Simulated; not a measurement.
# Sb3Ti2Cu, PBE: a self-consistent calculation at fixed positions

Program: an electronic-structure code (development build), plane waves with its own PAW datasets. The cell is strained, with displaced atoms. It was generated, and needn't be a real material.

## Input

Lengths are in Å, energies in eV and positions fractional. Keys for the starting density, mixing and convergence are left out.

```yaml
crystal:
  lattice:
    - [3.893014, 0.054528, 0.000682]
    - [0.054528, 3.718947, 0.01791]
    - [0.001503, 0.039457, 8.587592]
  atoms:
    - { symbol: Sb, position: [0.012965, 0.485227, 0.39976] }
    - { symbol: Sb, position: [0.489311, 0.015797, 0.632239] }
    - { symbol: Ti, position: [0.971214, 0.507099, 0.74245] }
    - { symbol: Ti, position: [0.44515, 0.029194, 0.259095] }
    - { symbol: Sb, position: [0.524557, 0.460752, 0.997965] }
    - { symbol: Cu, position: [0.005541, 0.009886, 0.019485] }
kpoints:
  mp_grid: { grid: [5, 5, 2], shift: [0.5, 0.5, 0.0] }
magnetization:
  spin_polarized: false
scf:
  occupations: { method: fermi_dirac }
  lower_state_search: "off"
hamiltonian:
  pseudopotentials: { kind: paw }
  xc: pbe
basis:
  ecutwfc: 420
```

## Result

- Free energy: -31079.2004 eV per cell, -5179.8667 eV per atom (its zero depends on the PAW datasets)
- Energy extrapolated to zero smearing: -31079.1122 eV per cell
- Valence electrons: 88
- k-points at the start of the run: 26
- Spin: not polarised

Electrons near each atom are the smooth valence density's integral over a sphere (radii in Å: Sb 1.40, Ti 1.40, Cu 1.40). The spheres may overlap, only waves up to 11 Å⁻¹ are summed, and the values aren't ionic charges.

| Atom | Electrons |
|---|---|
| Sb 1 | 13.18 |
| Sb 2 | 13.19 |
| Ti 3 | 10.82 |
| Ti 4 | 10.78 |
| Sb 5 | 13.27 |
| Cu 6 | 18.61 |

Long-wave Fourier components of the smooth valence density, as its integral over the cell times exp(-iG·r), in electrons:

| h k l | d, Å | Re | Im |
|---|---|---|---|
| 0 0 1 | 8.587 | 10.3 | 0.02 |
| 0 0 2 | 4.294 | 11.5 | -4.06 |
| 1 0 0 | 3.892 | 5.88 | -1.88 |
| 0 1 0 | 3.718 | 5.55 | -6.72 |
| 1 0 1 | 3.545 | -0.14 | 2.60 |
| 1 0 -1 | 3.545 | 8.55 | 1.85 |
| 0 1 1 | 3.424 | 5.22 | -6.73 |
| 0 1 -1 | 3.400 | 8.70 | 2.92 |
| 1 0 2 | 2.884 | 8.81 | 13.4 |
| 1 0 -2 | 2.883 | 8.11 | -9.77 |
| 0 0 3 | 2.862 | 33.5 | -7.77 |
| 0 1 2 | 2.824 | 2.25 | -20.6 |
| 0 1 -2 | 2.798 | 2.44 | 16.3 |
| 1 1 0 | 2.728 | -7.56 | -2.45 |

This state isn't known to be the ground state.
